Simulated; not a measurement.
# Rh4Ge12, a composed functional: a self-consistent calculation at fixed positions

Program: an electronic-structure code (development build), plane waves with its own PAW datasets. The cell is a known structure type with other elements put in, at an estimated volume. It was generated, and needn't be a real material.

## Input

Lengths are in Å, energies in eV and positions fractional. Keys for the starting density, mixing and convergence are left out.

```yaml
crystal:
  lattice:
    - [-4.08148, 4.08148, 4.08148]
    - [4.08148, -4.08148, 4.08148]
    - [4.08148, 4.08148, -4.08148]
  atoms:
    - { symbol: Rh, position: [0.5, 0.5, 0.5] }
    - { symbol: Rh, position: [0.0, 0.0, 0.5] }
    - { symbol: Rh, position: [0.5, 0.0, 0.0] }
    - { symbol: Rh, position: [0.0, 0.5, 0.0] }
    - { symbol: Ge, position: [0.4942, 0.1459, 0.3483] }
    - { symbol: Ge, position: [0.7976, 0.1459, 0.6517] }
    - { symbol: Ge, position: [0.5058, 0.8541, 0.6517] }
    - { symbol: Ge, position: [0.2024, 0.8541, 0.3483] }
    - { symbol: Ge, position: [0.3483, 0.4942, 0.1459] }
    - { symbol: Ge, position: [0.6517, 0.7976, 0.1459] }
    - { symbol: Ge, position: [0.6517, 0.5058, 0.8541] }
    - { symbol: Ge, position: [0.3483, 0.2024, 0.8541] }
    - { symbol: Ge, position: [0.1459, 0.3483, 0.4942] }
    - { symbol: Ge, position: [0.1459, 0.6517, 0.7976] }
    - { symbol: Ge, position: [0.8541, 0.6517, 0.5058] }
    - { symbol: Ge, position: [0.8541, 0.3483, 0.2024] }
kpoints:
  mp_grid: { grid: [3, 3, 3], shift: [0.0, 0.0, 0.0] }
magnetization:
  spin_polarized: false
scf:
  occupations: { method: fermi_dirac }
  lower_state_search: "off"
hamiltonian:
  pseudopotentials: { kind: paw }
  xc: { exchange: { rpw86: 0.54, pbe: 0.46 }, correlation: lda }
basis:
  ecutwfc: 420
```

## Result

- Free energy: -78072.3254 eV per cell, -4879.5203 eV per atom (its zero depends on the PAW datasets)
- Energy extrapolated to zero smearing: -78072.1935 eV per cell
- Valence electrons: 236
- k-points at the start of the run: 4
- Spin: not polarised

Electrons near each atom are the smooth valence density's integral over a sphere (radii in Å: Rh 1.40, Ge 1.40). The spheres may overlap, only waves up to 11 Å⁻¹ are summed, and the values aren't ionic charges.

| Atom | Electrons |
|---|---|
| Rh 1 | 16.87 |
| Rh 2 | 16.87 |
| Rh 3 | 16.87 |
| Rh 4 | 16.87 |
| Ge 5 | 13.32 |
| Ge 6 | 13.32 |
| Ge 7 | 13.32 |
| Ge 8 | 13.32 |
| Ge 9 | 13.32 |
| Ge 10 | 13.32 |
| Ge 11 | 13.32 |
| Ge 12 | 13.32 |
| Ge 13 | 13.32 |
| Ge 14 | 13.32 |
| Ge 15 | 13.32 |
| Ge 16 | 13.32 |

Long-wave Fourier components of the smooth valence density, as its integral over the cell times exp(-iG·r), in electrons:

| h k l | d, Å | Re | Im |
|---|---|---|---|
| 0 0 1 | 5.772 | -16.0 | 0.00 |
| 0 1 0 | 5.772 | -16.0 | 0.00 |
| 0 1 -1 | 5.772 | -16.0 | 0.00 |
| 1 0 0 | 5.772 | -16.0 | 0.00 |
| 1 0 -1 | 5.772 | -16.0 | 0.00 |
| 1 -1 0 | 5.772 | -16.0 | 0.00 |
| 1 1 -1 | 4.082 | -34.3 | 0.00 |
| 1 -1 1 | 4.082 | -34.3 | 0.00 |
| 1 -1 -1 | 4.082 | -34.3 | 0.00 |
| 2 -1 -1 | 3.333 | -16.5 | 0.00 |
| 0 1 1 | 3.333 | -16.5 | 0.00 |
| 0 1 -2 | 3.333 | -16.5 | 0.00 |
| 0 2 -1 | 3.333 | -16.5 | 0.00 |
| 1 0 1 | 3.333 | -16.5 | 0.00 |

This state isn't known to be the ground state.
